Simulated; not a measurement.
# Tl2Mg2O2, PBE: a self-consistent calculation at fixed positions

Program: an electronic-structure code (development build), plane waves with its own PAW datasets. The cell is a known structure type with other elements put in, then strained and with its atoms displaced. It was generated, and needn't be a real material.

## Input

Lengths are in Å, energies in eV and positions fractional. Keys for the starting density, mixing and convergence are left out.

```yaml
crystal:
  lattice:
    - [-0.006018, 3.259611, -0.032573]
    - [5.751753, -1.6405, 0.020376]
    - [1.591096, 0.05125, -5.459369]
  atoms:
    - { symbol: Tl, position: [0.317011, 0.689321, 0.839278] }
    - { symbol: Tl, position: [0.601349, 0.271783, 0.167724] }
    - { symbol: Mg, position: [0.088868, 0.265923, 0.629577] }
    - { symbol: Mg, position: [0.891514, 0.777282, 0.317221] }
    - { symbol: O, position: [0.703366, 0.506691, 0.742826] }
    - { symbol: O, position: [0.262672, 0.510572, 0.229875] }
kpoints:
  mp_grid: { grid: [6, 3, 4], shift: [0.5, 0.0, 0.0] }
magnetization:
  spin_polarized: false
scf:
  occupations: { method: fermi_dirac }
  lower_state_search: "off"
hamiltonian:
  pseudopotentials: { kind: paw }
  xc: pbe
basis:
  ecutwfc: 420
```

## Result

- Free energy: -27867.7520 eV per cell, -4644.6253 eV per atom (its zero depends on the PAW datasets)
- Energy extrapolated to zero smearing: -27867.7188 eV per cell
- Valence electrons: 58
- k-points at the start of the run: 36
- Spin: not polarised

Electrons near each atom are the smooth valence density's integral over a sphere (radii in Å: Tl 1.40, Mg 1.40, O 0.95). The spheres may overlap, only waves up to 11 Å⁻¹ are summed, and the values aren't ionic charges.

| Atom | Electrons |
|---|---|
| Tl 1 | 11.66 |
| Tl 2 | 11.51 |
| Mg 3 | 8.86 |
| Mg 4 | 8.80 |
| O 5 | 5.72 |
| O 6 | 5.70 |

Long-wave Fourier components of the smooth valence density, as its integral over the cell times exp(-iG·r), in electrons:

| h k l | d, Å | Re | Im |
|---|---|---|---|
| 0 1 0 | 5.520 | -15.6 | -0.15 |
| 0 0 1 | 5.460 | 1.69 | -1.80 |
| 0 1 1 | 4.572 | -5.36 | -1.43 |
| 0 1 -1 | 3.432 | -1.53 | 5.45 |
| 1 -1 0 | 3.134 | 1.54 | 0.81 |
| 1 0 0 | 3.118 | 1.16 | -1.79 |
| 1 0 1 | 2.829 | -3.58 | -0.53 |
| 0 2 1 | 2.798 | 7.90 | -0.97 |
| 1 -1 -1 | 2.791 | 0.82 | 0.29 |
| 0 1 2 | 2.774 | -13.3 | -2.28 |
| 0 2 0 | 2.760 | -15.2 | 0.06 |
| 0 0 2 | 2.730 | -19.0 | -2.85 |
| 1 -1 1 | 2.650 | -16.3 | -4.12 |
| 1 0 -1 | 2.600 | -15.5 | -1.67 |

This state isn't known to be the ground state.
